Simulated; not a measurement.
# Pt3As2, r2SCAN: a self-consistent calculation at fixed positions

Program: an electronic-structure code (development build), plane waves with its own PAW datasets. The system is an isolated atom, molecule or cluster in a periodic box.

## Input

Lengths are in Å, energies in eV and positions fractional. Keys for the starting density, mixing and convergence are left out.

```yaml
crystal:
  lattice:
    - [13.634633, 0.0, 0.0]
    - [0.0, 13.402565, 0.0]
    - [0.0, 0.0, 12.834518]
  atoms:
    - { symbol: Pt, position: [0.577121526, 0.644243348, 0.500720779] }
    - { symbol: Pt, position: [0.349701497, 0.445478872, 0.399142062] }
    - { symbol: Pt, position: [0.650298503, 0.355756652, 0.371502186] }
    - { symbol: As, position: [0.515832346, 0.466347051, 0.458401438] }
    - { symbol: As, position: [0.509473166, 0.388843804, 0.628497814] }
kpoints:
  mp_grid: { grid: [1, 1, 1], shift: [0.0, 0.0, 0.0] }
magnetization:
  spin_polarized: false
scf:
  occupations: { method: fermi_dirac, width: 0.0268 }
  lower_state_search: "off"
hamiltonian:
  pseudopotentials: { kind: paw }
  xc: r2scan
basis:
  ecutwfc: 500
```

## Result

- Free energy: -47326.0133 eV per cell, -9465.2027 eV per atom (its zero depends on the PAW datasets)
- Energy extrapolated to zero smearing: -47326.0130 eV per cell
- Valence electrons: 84
- k-points at the start of the run: 1
- Spin: not polarised

Electrons near each atom are the smooth valence density's integral over a sphere (radii in Å: Pt 1.40, As 1.40). The spheres may overlap, only waves up to 11 Å⁻¹ are summed, and the values aren't ionic charges.

| Atom | Electrons |
|---|---|
| Pt 1 | 16.66 |
| Pt 2 | 16.74 |
| Pt 3 | 16.65 |
| As 4 | 14.04 |
| As 5 | 13.62 |

Long-wave Fourier components of the smooth valence density, as its integral over the cell times exp(-iG·r), in electrons:

| h k l | d, Å | Re | Im |
|---|---|---|---|
| 1 0 0 | 13.635 | -65.3 | 10.5 |
| 0 1 0 | 13.403 | -63.6 | -18.3 |
| 0 0 1 | 12.835 | -67.8 | -16.1 |
| 1 1 0 | 9.558 | 50.6 | 9.00 |
| 1 -1 0 | 9.558 | 48.9 | -14.1 |
| 1 0 1 | 9.345 | 55.1 | -1.73 |
| 1 0 -1 | 9.345 | 52.0 | -14.9 |
| 0 1 1 | 9.270 | 44.5 | 22.4 |
| 0 1 -1 | 9.270 | 58.9 | -2.99 |
| 1 1 1 | 7.666 | -35.9 | -13.5 |
| 1 1 -1 | 7.666 | -42.8 | 6.90 |
| 1 -1 1 | 7.666 | -43.0 | 6.56 |
| 1 -1 -1 | 7.666 | -42.4 | 8.49 |
| 2 0 0 | 6.817 | 26.1 | -17.5 |

This state isn't known to be the ground state.
